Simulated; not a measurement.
# Bi3PdO4Br4, r2SCAN: a self-consistent calculation at fixed positions

Program: an electronic-structure code (development build), plane waves with its own PAW datasets. The cell is a crystal's, with a point defect. It was generated, and needn't be a real material.

## Input

Lengths are in Å, energies in eV and positions fractional. Keys for the starting density, mixing and convergence are left out.

```yaml
crystal:
  lattice:
    - [7.83243, 0.029085, 0.011509]
    - [0.014543, 3.859508, 0.011549]
    - [0.011905, 0.023894, 8.082552]
  atoms:
    - { symbol: Bi, position: [0.003897, 0.467464, 0.143869] }
    - { symbol: Pd, position: [0.484185, 0.480919, 0.13941] }
    - { symbol: Bi, position: [0.280094, 0.015867, 0.871954] }
    - { symbol: Bi, position: [0.741781, 0.99593, 0.825899] }
    - { symbol: O, position: [0.973051, 0.956762, 0.003351] }
    - { symbol: O, position: [0.50595, 0.998806, 0.999613] }
    - { symbol: O, position: [0.249461, 0.576085, 0.022015] }
    - { symbol: O, position: [0.751364, 0.510936, 0.979627] }
    - { symbol: Br, position: [0.010893, 0.487609, 0.666386] }
    - { symbol: Br, position: [0.461201, 0.528295, 0.644537] }
    - { symbol: Br, position: [0.260308, 0.989427, 0.389634] }
    - { symbol: Br, position: [0.771759, 0.988241, 0.353326] }
kpoints:
  mp_grid: { grid: [3, 5, 3], shift: [0.0, 0.5, 0.5] }
magnetization:
  spin_polarized: false
scf:
  occupations: { method: fermi_dirac }
  lower_state_search: "off"
hamiltonian:
  pseudopotentials: { kind: paw }
  xc: r2scan
basis:
  ecutwfc: 500
```

## Result

- Free energy: -57662.5313 eV per cell, -4805.2109 eV per atom (its zero depends on the PAW datasets)
- Energy extrapolated to zero smearing: -57662.4014 eV per cell
- Valence electrons: 115
- k-points at the start of the run: 23
- Spin: not polarised

Electrons near each atom are the smooth valence density's integral over a sphere (radii in Å: Bi 1.40, Pd 1.40, O 0.95, Br 1.40). The spheres may overlap, only waves up to 11 Å⁻¹ are summed, and the values aren't ionic charges.

| Atom | Electrons |
|---|---|
| Bi 1 | 12.65 |
| Pd 2 | 16.90 |
| Bi 3 | 12.82 |
| Bi 4 | 12.60 |
| O 5 | 5.68 |
| O 6 | 5.67 |
| O 7 | 5.73 |
| O 8 | 5.62 |
| Br 9 | 6.07 |
| Br 10 | 6.09 |
| Br 11 | 5.96 |
| Br 12 | 6.02 |

Long-wave Fourier components of the smooth valence density, as its integral over the cell times exp(-iG·r), in electrons:

| h k l | d, Å | Re | Im |
|---|---|---|---|
| 0 0 1 | 8.082 | 41.8 | -0.72 |
| 1 0 0 | 7.832 | -5.83 | -2.44 |
| 1 0 1 | 5.633 | -6.84 | -0.26 |
| 1 0 -1 | 5.616 | -1.25 | -1.16 |
| 0 0 2 | 4.041 | 5.48 | -4.90 |
| 2 0 0 | 3.916 | 3.66 | 9.23 |
| 0 1 0 | 3.859 | -3.09 | 0.71 |
| 1 0 2 | 3.596 | -4.15 | -2.85 |
| 1 0 -2 | 3.587 | 2.77 | -6.87 |
| 2 0 1 | 3.528 | 4.93 | -17.2 |
| 2 0 -1 | 3.520 | 4.34 | 22.7 |
| 0 1 1 | 3.491 | -5.53 | 20.4 |
| 0 1 -1 | 3.475 | -2.07 | -19.0 |
| 1 1 0 | 3.472 | 2.07 | 3.43 |

This state isn't known to be the ground state.
